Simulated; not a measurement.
# CrF6Mg, r2SCAN +U: a self-consistent calculation at fixed positions

Program: an electronic-structure code (development build), plane waves with its own PAW datasets. The cell is a slab in vacuum. It was generated, and needn't be a real material.

## Input

Lengths are in Å, energies in eV and positions fractional. Keys for the starting density, mixing and convergence are left out.

```yaml
crystal:
  lattice:
    - [5.230273, 0.0, 0.0]
    - [-2.433506, -4.366311, 0.0]
    - [0.0, 0.0, 14.385098]
  atoms:
    - { symbol: Cr, position: [0.773531, 0.246465, 0.203271] }
    - { symbol: F, position: [0.457017, 0.984706, 0.273241] }
    - { symbol: F, position: [0.593676, 0.457647, 0.161271] }
    - { symbol: F, position: [0.650476, 0.982255, 0.102283] }
    - { symbol: F, position: [0.103284, 0.512047, 0.134322] }
    - { symbol: F, position: [0.95727, 0.048151, 0.247377] }
    - { symbol: F, position: [0.226935, 0.163843, 0.01502] }
    - { symbol: Mg, position: [0.428621, 0.563919, 0.059799] }
kpoints:
  mp_grid: { grid: [4, 4, 1], shift: [0.5, 0.5, 0.0] }
magnetization:
  spin_polarized: true
scf:
  occupations: { method: fermi_dirac }
hamiltonian:
  pseudopotentials: { kind: paw }
  xc: r2scan
  hubbard:
    projectors: all-electron-ortho-atomic
    sites: [{ species: Cr, l: d, u_eff: 5.56 }]
basis:
  ecutwfc: 500
```

## Result

- Free energy: -10167.8978 eV per cell, -1270.9872 eV per atom (its zero depends on the PAW datasets)
- Energy extrapolated to zero smearing: -10167.8566 eV per cell
- Valence electrons: 66
- k-points at the start of the run: 8
- Spin: collinear
- Total spin moment of the cell: about 2.0 μB

Electrons near each atom are the smooth valence density's integral over a sphere (radii in Å: Cr 1.40, F 0.96, Mg 1.40). The spheres may overlap, only waves up to 11 Å⁻¹ are summed, and the values aren't ionic charges. The spin moments are the program's own, from other spheres that don't overlap.

| Atom | Electrons | Spin moment, μB |
|---|---|---|
| Cr 1 | 14.47 | 1.96 |
| F 2 | 6.68 | -0.13 |
| F 3 | 6.80 | -0.03 |
| F 4 | 6.79 | -0.01 |
| F 5 | 6.79 | -0.03 |
| F 6 | 6.69 | -0.12 |
| F 7 | 6.68 | -0.11 |
| Mg 8 | 9.83 | 0.00 |

Eigenvalues of the Hubbard occupation matrices (spin up; spin down):

- Cr 1 3d: 0.22 0.37 0.55 0.97 0.97; 0.08 0.09 0.12 0.17 0.27

Long-wave Fourier components of the smooth valence density, as its integral over the cell times exp(-iG·r), in electrons:

| h k l | d, Å | Re | Im |
|---|---|---|---|
| 0 0 1 | 14.385 | 32.8 | -46.3 |
| 0 0 2 | 7.192 | -12.3 | -32.0 |
| 0 0 3 | 4.795 | -10.6 | -0.41 |
| 1 0 0 | 4.569 | -8.67 | 5.65 |
| 1 -1 0 | 4.404 | -4.57 | 11.9 |
| 0 1 0 | 4.366 | 2.68 | -15.1 |
| 1 0 1 | 4.354 | 4.89 | 1.20 |
| 1 0 -1 | 4.354 | -18.1 | -6.77 |
| 1 -1 1 | 4.211 | 12.7 | 18.5 |
| 1 -1 -1 | 4.211 | -3.07 | -2.76 |
| 0 1 1 | 4.178 | -17.9 | -9.99 |
| 0 1 -1 | 4.178 | 4.90 | -1.89 |
| 1 0 2 | 3.856 | 2.02 | -11.6 |
| 1 0 -2 | 3.856 | -11.8 | -21.6 |

This state isn't known to be the ground state.
